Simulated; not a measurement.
# SrTiO3, a composed functional +U: a self-consistent calculation at fixed positions

Program: an electronic-structure code (development build), plane waves with its own PAW datasets. The cell is strained, with displaced atoms. It was generated, and needn't be a real material.

## Input

Lengths are in Å, energies in eV and positions fractional. Keys for the starting density, mixing and convergence are left out.

```yaml
crystal:
  lattice:
    - [3.984138, -0.071509, -0.05629]
    - [-0.071509, 3.773605, -0.080358]
    - [-0.05629, -0.080358, 4.030262]
  atoms:
    - { symbol: Sr, position: [0.478382, 0.493712, 0.50108] }
    - { symbol: Ti, position: [0.972488, 0.96406, 0.976086] }
    - { symbol: O, position: [0.513899, 0.973756, 0.953971] }
    - { symbol: O, position: [0.951899, 0.498748, 0.985024] }
    - { symbol: O, position: [0.961904, 0.98541, 0.537966] }
kpoints:
  mp_grid: { grid: [5, 5, 5], shift: [0.0, 0.5, 0.0] }
magnetization:
  spin_polarized: true
scf:
  occupations: { method: fermi_dirac }
hamiltonian:
  pseudopotentials: { kind: paw }
  xc: { exchange: r2scan, correlation: pbe }
  hubbard: { projectors: atomic, sites: [{ species: Ti, l: d, u_eff: 4.49 }] }
basis:
  ecutwfc: 500
```

## Result

- Free energy: -7768.3873 eV per cell, -1553.6775 eV per atom (its zero depends on the PAW datasets)
- Energy extrapolated to zero smearing: -7768.3873 eV per cell
- Valence electrons: 40
- k-points at the start of the run: 63
- Spin: collinear, with every site's spin moment under 0.01 μB

Electrons near each atom are the smooth valence density's integral over a sphere (radii in Å: Sr 1.40, Ti 1.40, O 0.95). The spheres may overlap, only waves up to 11 Å⁻¹ are summed, and the values aren't ionic charges.

| Atom | Electrons |
|---|---|
| Sr 1 | 8.05 |
| Ti 2 | 12.51 |
| O 3 | 5.82 |
| O 4 | 5.87 |
| O 5 | 5.83 |

Eigenvalues of the Hubbard occupation matrices (spin up; spin down):

- Ti 2 3d: 0.26 0.29 0.31 0.48 0.51; 0.26 0.29 0.31 0.48 0.51

Long-wave Fourier components of the smooth valence density, as its integral over the cell times exp(-iG·r), in electrons:

| h k l | d, Å | Re | Im |
|---|---|---|---|
| 0 0 1 | 4.026 | 7.48 | 4.62 |
| 1 0 0 | 3.981 | 7.19 | 3.93 |
| 0 1 0 | 3.769 | 7.25 | 2.93 |
| 1 0 -1 | 2.873 | 7.45 | 1.29 |
| 0 1 -1 | 2.811 | 6.81 | -0.90 |
| 1 0 1 | 2.790 | 5.95 | 3.53 |
| 1 -1 0 | 2.790 | 6.81 | 0.51 |
| 0 1 1 | 2.696 | 5.49 | 4.65 |
| 1 1 0 | 2.687 | 5.68 | 3.03 |
| 1 -1 1 | 2.305 | -8.29 | -0.90 |
| 1 1 -1 | 2.288 | -7.86 | -1.16 |
| 1 -1 -1 | 2.282 | -7.67 | -1.68 |
| 1 1 1 | 2.185 | -8.07 | -0.57 |
| 0 0 2 | 2.013 | 15.4 | 2.21 |

This state isn't known to be the ground state.
